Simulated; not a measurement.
# Ca7N2Tl3, LDA: a self-consistent calculation at fixed positions

Program: an electronic-structure code (development build), plane waves with its own PAW datasets. The cell is strained, with displaced atoms. It was generated, and needn't be a real material.

## Input

Lengths are in Å, energies in eV and positions fractional. Keys for the starting density, mixing and convergence are left out.

```yaml
crystal:
  lattice:
    - [4.920374, 0.054367, 0.00373]
    - [2.322826, -12.570603, 0.136141]
    - [-0.003715, 0.052929, -4.981088]
  atoms:
    - { symbol: Ca, position: [0.012026, 0.990669, 0.057913] }
    - { symbol: "N", position: [0.103632, 0.787545, 0.991271] }
    - { symbol: "N", position: [0.8769, 0.211181, 0.046975] }
    - { symbol: Ca, position: [0.362942, 0.204865, 0.010277] }
    - { symbol: Ca, position: [0.62795, 0.808951, 0.019279] }
    - { symbol: Ca, position: [0.233168, 0.59739, 0.972923] }
    - { symbol: Ca, position: [0.823191, 0.386849, 0.050756] }
    - { symbol: Tl, position: [0.263631, 0.42074, 0.45658] }
    - { symbol: Tl, position: [0.746494, 0.548889, 0.454063] }
    - { symbol: Tl, position: [0.499577, 0.99238, 0.477862] }
    - { symbol: Ca, position: [0.101743, 0.798833, 0.497502] }
    - { symbol: Ca, position: [0.922585, 0.188153, 0.498392] }
kpoints:
  mp_grid: { grid: [4, 2, 4], shift: [0.5, 0.5, 0.5] }
magnetization:
  spin_polarized: false
scf:
  occupations: { method: fermi_dirac }
  lower_state_search: "off"
hamiltonian:
  pseudopotentials: { kind: paw }
  xc: lda
basis:
  ecutwfc: 420
```

## Result

- Free energy: -46603.3726 eV per cell, -3883.6144 eV per atom (its zero depends on the PAW datasets)
- Energy extrapolated to zero smearing: -46603.2580 eV per cell
- Valence electrons: 119
- k-points at the start of the run: 16
- Spin: not polarised

Electrons near each atom are the smooth valence density's integral over a sphere (radii in Å: Ca 1.40, N 1.02, Tl 1.40). The spheres may overlap, only waves up to 11 Å⁻¹ are summed, and the values aren't ionic charges.

| Atom | Electrons |
|---|---|
| Ca 1 | 8.48 |
| N 2 | 4.68 |
| N 3 | 4.71 |
| Ca 4 | 8.51 |
| Ca 5 | 8.54 |
| Ca 6 | 8.46 |
| Ca 7 | 8.66 |
| Tl 8 | 11.42 |
| Tl 9 | 11.41 |
| Tl 10 | 11.39 |
| Ca 11 | 8.49 |
| Ca 12 | 8.54 |

Long-wave Fourier components of the smooth valence density, as its integral over the cell times exp(-iG·r), in electrons:

| h k l | d, Å | Re | Im |
|---|---|---|---|
| 0 1 0 | 12.593 | -0.92 | -1.78 |
| 0 2 0 | 6.297 | 4.08 | 5.47 |
| 0 0 1 | 4.980 | 1.44 | -13.7 |
| 1 0 0 | 4.848 | 10.1 | -2.12 |
| 1 1 0 | 4.808 | 1.72 | -1.56 |
| 0 1 -1 | 4.665 | 8.39 | 0.01 |
| 0 1 1 | 4.598 | 1.18 | 1.85 |
| 1 -1 0 | 4.286 | -5.46 | 1.63 |
| 1 2 0 | 4.204 | -8.21 | 2.03 |
| 0 3 0 | 4.198 | -14.1 | 1.50 |
| 0 2 -1 | 3.947 | -22.3 | 4.45 |
| 0 2 1 | 3.866 | -14.4 | -5.28 |
| 1 -2 0 | 3.559 | -9.63 | 1.80 |
| 1 3 0 | 3.482 | -11.8 | -6.98 |

This state isn't known to be the ground state.
